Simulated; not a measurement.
# H4K2N2Sm2O2Cl2, PBE: a self-consistent calculation at fixed positions

Program: an electronic-structure code (development build), plane waves with its own PAW datasets. The cell is a stack of two films. It was generated, and needn't be a real material.

## Input

Lengths are in Å, energies in eV and positions fractional. Keys for the starting density, mixing and convergence are left out.

```yaml
crystal:
  lattice:
    - [3.948865, 0.016946, -0.067982]
    - [0.027815, 6.501422, -0.032857]
    - [-0.155033, -0.045651, 9.087369]
  atoms:
    - { symbol: H, position: [0.394262, 0.656768, 0.153788] }
    - { symbol: H, position: [0.941226, 0.873629, 0.334563] }
    - { symbol: H, position: [0.334753, 0.878443, 0.359019] }
    - { symbol: H, position: [0.816176, 0.658135, 0.143024] }
    - { symbol: K, position: [0.614316, 0.098788, 0.095691] }
    - { symbol: K, position: [0.134343, 0.487521, 0.388713] }
    - { symbol: "N", position: [0.630836, 0.546321, 0.123369] }
    - { symbol: "N", position: [0.117023, 0.984556, 0.352661] }
    - { symbol: Sm, position: [0.112649, 0.767972, 0.645332] }
    - { symbol: Sm, position: [0.592569, 0.451862, 0.868867] }
    - { symbol: O, position: [0.533119, 0.610567, 0.627094] }
    - { symbol: O, position: [0.097411, 0.610211, 0.876913] }
    - { symbol: Cl, position: [0.05619, 0.253117, 0.627641] }
    - { symbol: Cl, position: [0.604868, 0.985053, 0.871328] }
kpoints:
  mp_grid: { grid: [5, 3, 2], shift: [0.0, 0.0, 0.5] }
magnetization:
  spin_polarized: false
scf:
  occupations: { method: fermi_dirac }
  lower_state_search: "off"
hamiltonian:
  pseudopotentials: { kind: paw }
  xc: pbe
basis:
  ecutwfc: 420
```

## Result

- Free energy: -23690.5267 eV per cell, -1692.1805 eV per atom (its zero depends on the PAW datasets)
- Energy extrapolated to zero smearing: -23689.7689 eV per cell
- Valence electrons: 90
- k-points at the start of the run: 15
- Spin: not polarised

Electrons near each atom are the smooth valence density's integral over a sphere (radii in Å: H 0.66, K 1.40, N 1.02, Sm 1.40, O 0.95, Cl 1.28). The spheres may overlap, only waves up to 11 Å⁻¹ are summed, and the values aren't ionic charges.

| Atom | Electrons |
|---|---|
| H 1 | 0.70 |
| H 2 | 1.00 |
| H 3 | 0.86 |
| H 4 | 0.92 |
| K 5 | 8.19 |
| K 6 | 7.90 |
| N 7 | 5.03 |
| N 8 | 5.06 |
| Sm 9 | 13.95 |
| Sm 10 | 13.79 |
| O 11 | 5.71 |
| O 12 | 5.64 |
| Cl 13 | 6.24 |
| Cl 14 | 6.40 |

Long-wave Fourier components of the smooth valence density, as its integral over the cell times exp(-iG·r), in electrons:

| h k l | d, Å | Re | Im |
|---|---|---|---|
| 0 0 1 | 9.083 | 2.10 | 19.9 |
| 0 1 0 | 6.501 | -15.2 | 10.6 |
| 0 1 -1 | 5.311 | 5.94 | 1.61 |
| 0 1 1 | 5.262 | -9.91 | -17.1 |
| 0 0 2 | 4.542 | -2.89 | 0.45 |
| 1 0 0 | 3.947 | -1.23 | -2.18 |
| 0 1 -2 | 3.740 | -6.51 | 3.13 |
| 0 1 2 | 3.706 | 5.94 | -11.5 |
| 1 0 -1 | 3.666 | -21.0 | 19.7 |
| 1 0 1 | 3.576 | -19.2 | 17.7 |
| 1 1 0 | 3.386 | 13.1 | 6.43 |
| 1 -1 0 | 3.361 | -4.33 | -7.01 |
| 0 2 0 | 3.251 | 13.8 | -6.71 |
| 1 1 -1 | 3.209 | 0.33 | -4.24 |

This state isn't known to be the ground state.
